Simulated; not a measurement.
# S4GeLi2Cd2, HSE06: a self-consistent calculation at fixed positions

Program: an electronic-structure code (development build), plane waves with its own PAW datasets. The system is an isolated atom, molecule or cluster in a periodic box.

## Input

Lengths are in Å, energies in eV and positions fractional. Keys for the starting density, mixing and convergence are left out.

```yaml
crystal:
  lattice:
    - [12.796636, 0.0, 0.0]
    - [0.0, 12.672896, 0.0]
    - [0.0, 0.0, 14.431796]
  atoms:
    - { symbol: S, position: [0.506367926, 0.573308832, 0.455156411], spin: 0.1111 }
    - { symbol: Ge, position: [0.504151614, 0.400690919, 0.485363879], spin: 0.1111 }
    - { symbol: S, position: [0.668444074, 0.33404948, 0.447626188], spin: 0.1111 }
    - { symbol: S, position: [0.467101247, 0.372781537, 0.632578071], spin: 0.1111 }
    - { symbol: Li, position: [0.331555926, 0.664806674, 0.478737708], spin: 0.1111 }
    - { symbol: Cd, position: [0.547214267, 0.615918266, 0.281711133], spin: 0.1111 }
    - { symbol: S, position: [0.390998849, 0.31312352, 0.394348996], spin: 0.1111 }
    - { symbol: Li, position: [0.630870093, 0.68687648, 0.533815387], spin: 0.1111 }
    - { symbol: Cd, position: [0.446606513, 0.5430477, 0.718288867], spin: 0.1111 }
kpoints:
  mp_grid: { grid: [1, 1, 1], shift: [0, 0, 0] }
magnetization:
  spin_polarized: true
scf:
  occupations: { method: fermi_dirac, width: 0.0186 }
hamiltonian:
  pseudopotentials: { kind: paw }
  xc: hse06
basis:
  ecutwfc: 420
total_charge: -1
```

## Result

- Free energy: -24831.9089 eV per cell, -2759.1010 eV per atom (its zero depends on the PAW datasets)
- Energy extrapolated to zero smearing: -24831.9089 eV per cell
- Valence electrons: 85
- k-points at the start of the run: 1
- Spin: collinear
- Total spin moment of the cell: about 1.0 μB

Electrons near each atom are the smooth valence density's integral over a sphere (radii in Å: S 1.32, Ge 1.40, Li 1.40, Cd 1.40). The spheres may overlap, only waves up to 11 Å⁻¹ are summed, and the values aren't ionic charges. The spin moments are the program's own, from other spheres that don't overlap.

| Atom | Electrons | Spin moment, μB |
|---|---|---|
| S 1 | 5.42 | 0.00 |
| Ge 2 | 13.23 | -0.01 |
| S 3 | 5.09 | 0.35 |
| S 4 | 5.35 | 0.01 |
| Li 5 | 2.23 | 0.00 |
| Cd 6 | 18.65 | 0.00 |
| S 7 | 5.16 | 0.24 |
| Li 8 | 2.30 | 0.00 |
| Cd 9 | 18.64 | 0.00 |

Long-wave Fourier components of the smooth valence density, as its integral over the cell times exp(-iG·r), in electrons:

| h k l | d, Å | Re | Im |
|---|---|---|---|
| 0 0 1 | 14.432 | -46.6 | -3.92 |
| 1 0 0 | 12.797 | -73.5 | -0.30 |
| 0 1 0 | 12.673 | -61.6 | 2.52 |
| 1 0 1 | 9.575 | 50.3 | 1.20 |
| 1 0 -1 | 9.575 | 27.2 | -3.42 |
| 0 1 1 | 9.523 | 36.8 | 7.04 |
| 0 1 -1 | 9.523 | 26.1 | 11.8 |
| 1 1 0 | 9.005 | 53.4 | -2.65 |
| 1 -1 0 | 9.005 | 56.6 | 5.63 |
| 1 1 1 | 7.639 | -44.8 | 0.64 |
| 1 1 -1 | 7.639 | -11.5 | -14.4 |
| 1 -1 1 | 7.639 | -30.3 | 5.49 |
| 1 -1 -1 | 7.639 | -23.0 | 9.89 |
| 0 0 2 | 7.216 | -7.94 | 7.85 |

This state isn't known to be the ground state.
